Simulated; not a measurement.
# ReOHBr, PBEsol: a self-consistent calculation at fixed positions

Program: an electronic-structure code (development build), plane waves with its own PAW datasets. The system is an isolated atom, molecule or cluster in a periodic box.

## Input

Lengths are in Å, energies in eV and positions fractional. Keys for the starting density, mixing and convergence are left out.

```yaml
crystal:
  lattice:
    - [8.516572, 0.0, 0.0]
    - [0.0, 11.513726, 0.0]
    - [0.0, 0.0, 10.957017]
  atoms:
    - { symbol: Re, position: [0.490079875, 0.493219074, 0.497877914], spin: 2 }
    - { symbol: O, position: [0.455011677, 0.623495298, 0.617535041] }
    - { symbol: H, position: [0.544988323, 0.663433059, 0.646332608] }
    - { symbol: Br, position: [0.536805629, 0.336566941, 0.353667392] }
kpoints:
  mp_grid: { grid: [1, 1, 1], shift: [0.0, 0.0, 0.0] }
magnetization:
  spin_polarized: true
scf:
  occupations: { method: fermi_dirac }
hamiltonian:
  pseudopotentials: { kind: paw }
  xc: pbesol
basis:
  ecutwfc: 420
```

## Result

- Free energy: -14044.7362 eV per cell, -3511.1840 eV per atom (its zero depends on the PAW datasets)
- Energy extrapolated to zero smearing: -14044.7241 eV per cell
- Valence electrons: 29
- k-points at the start of the run: 1
- Spin: collinear
- Total spin moment of the cell: about 5.0 μB

Electrons near each atom are the smooth valence density's integral over a sphere (radii in Å: Re 1.40, O 0.95, H 0.66, Br 1.40). The spheres may overlap, only waves up to 11 Å⁻¹ are summed, and the values aren't ionic charges. The spin moments are the program's own, from other spheres that don't overlap.

| Atom | Electrons | Spin moment, μB |
|---|---|---|
| Re 1 | 13.22 | 2.10 |
| O 2 | 5.81 | 0.05 |
| H 3 | 1.09 | 0.01 |
| Br 4 | 6.12 | 0.09 |

Long-wave Fourier components of the smooth valence density, as its integral over the cell times exp(-iG·r), in electrons:

| h k l | d, Å | Re | Im |
|---|---|---|---|
| 0 1 0 | 11.514 | -22.3 | -1.39 |
| 0 0 1 | 10.957 | -23.0 | -0.76 |
| 1 0 0 | 8.517 | -26.2 | -0.90 |
| 0 1 1 | 7.937 | 11.0 | -0.06 |
| 0 1 -1 | 7.937 | 26.3 | 0.76 |
| 1 1 0 | 6.847 | 22.5 | 2.12 |
| 1 -1 0 | 6.847 | 18.1 | 0.18 |
| 1 0 1 | 6.724 | 23.0 | 1.48 |
| 1 0 -1 | 6.724 | 18.9 | 0.64 |
| 1 1 1 | 5.806 | -13.0 | -0.93 |
| 1 1 -1 | 5.806 | -24.1 | -1.61 |
| 1 -1 1 | 5.806 | -23.7 | -0.28 |
| 1 -1 -1 | 5.806 | -7.63 | -1.66 |
| 0 2 0 | 5.757 | 9.37 | -0.35 |

This state isn't known to be the ground state.
